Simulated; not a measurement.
# Cs2Br6Pd, revPBE: a self-consistent calculation at fixed positions

Program: an electronic-structure code (development build), plane waves with its own PAW datasets. The cell is a known structure type with other elements put in, then strained and with its atoms displaced. It was generated, and needn't be a real material.

## Input

Lengths are in Å, energies in eV and positions fractional. Keys for the starting density, mixing and convergence are left out.

```yaml
crystal:
  lattice:
    - [0.161337, 5.401562, 5.392061]
    - [5.438378, -0.163436, 5.716834]
    - [5.354707, 5.642664, -0.079765]
  atoms:
    - { symbol: Cs, position: [0.258091, 0.246815, 0.245075] }
    - { symbol: Cs, position: [0.753449, 0.772674, 0.738679] }
    - { symbol: Br, position: [0.746192, 0.266227, 0.241848] }
    - { symbol: Br, position: [0.235391, 0.751496, 0.234902] }
    - { symbol: Br, position: [0.210057, 0.730446, 0.780359] }
    - { symbol: Br, position: [0.748554, 0.231578, 0.741528] }
    - { symbol: Br, position: [0.208255, 0.244916, 0.785933] }
    - { symbol: Br, position: [0.742291, 0.75436, 0.241198] }
    - { symbol: Pd, position: [0.981601, 0.001586, 0.9978] }
kpoints:
  mp_grid: { grid: [3, 3, 3], shift: [0.0, 0.0, 0.0] }
magnetization:
  spin_polarized: false
scf:
  occupations: { method: fermi_dirac }
  lower_state_search: "off"
hamiltonian:
  pseudopotentials: { kind: paw }
  xc: revpbe
basis:
  ecutwfc: 420
```

## Result

- Free energy: -35067.9217 eV per cell, -3896.4357 eV per atom (its zero depends on the PAW datasets)
- Energy extrapolated to zero smearing: -35067.8778 eV per cell
- Valence electrons: 78
- k-points at the start of the run: 14
- Spin: not polarised

Electrons near each atom are the smooth valence density's integral over a sphere (radii in Å: Cs 1.40, Br 1.40, Pd 1.40). The spheres may overlap, only waves up to 11 Å⁻¹ are summed, and the values aren't ionic charges.

| Atom | Electrons |
|---|---|
| Cs 1 | 6.70 |
| Cs 2 | 6.70 |
| Br 3 | 5.96 |
| Br 4 | 5.97 |
| Br 5 | 5.99 |
| Br 6 | 5.97 |
| Br 7 | 5.99 |
| Br 8 | 5.97 |
| Pd 9 | 16.89 |

Long-wave Fourier components of the smooth valence density, as its integral over the cell times exp(-iG·r), in electrons:

| h k l | d, Å | Re | Im |
|---|---|---|---|
| 0 1 0 | 6.561 | 17.1 | -0.19 |
| 0 0 1 | 6.426 | 19.1 | -0.03 |
| 1 1 1 | 6.324 | 14.1 | 1.85 |
| 1 0 0 | 6.074 | 18.6 | 2.25 |
| 1 0 1 | 5.592 | 13.7 | 1.96 |
| 1 1 0 | 5.579 | 13.6 | 3.84 |
| 0 1 1 | 5.311 | 13.6 | 1.29 |
| 0 1 -1 | 4.101 | 14.4 | -1.31 |
| 1 2 1 | 3.938 | 14.0 | 1.04 |
| 1 1 2 | 3.884 | 14.2 | -0.40 |
| 1 -1 0 | 3.820 | 13.8 | 2.11 |
| 2 1 1 | 3.813 | 13.6 | 0.39 |
| 1 0 -1 | 3.762 | 14.6 | -3.05 |
| 1 2 0 | 3.458 | 8.62 | 0.94 |

This state isn't known to be the ground state.
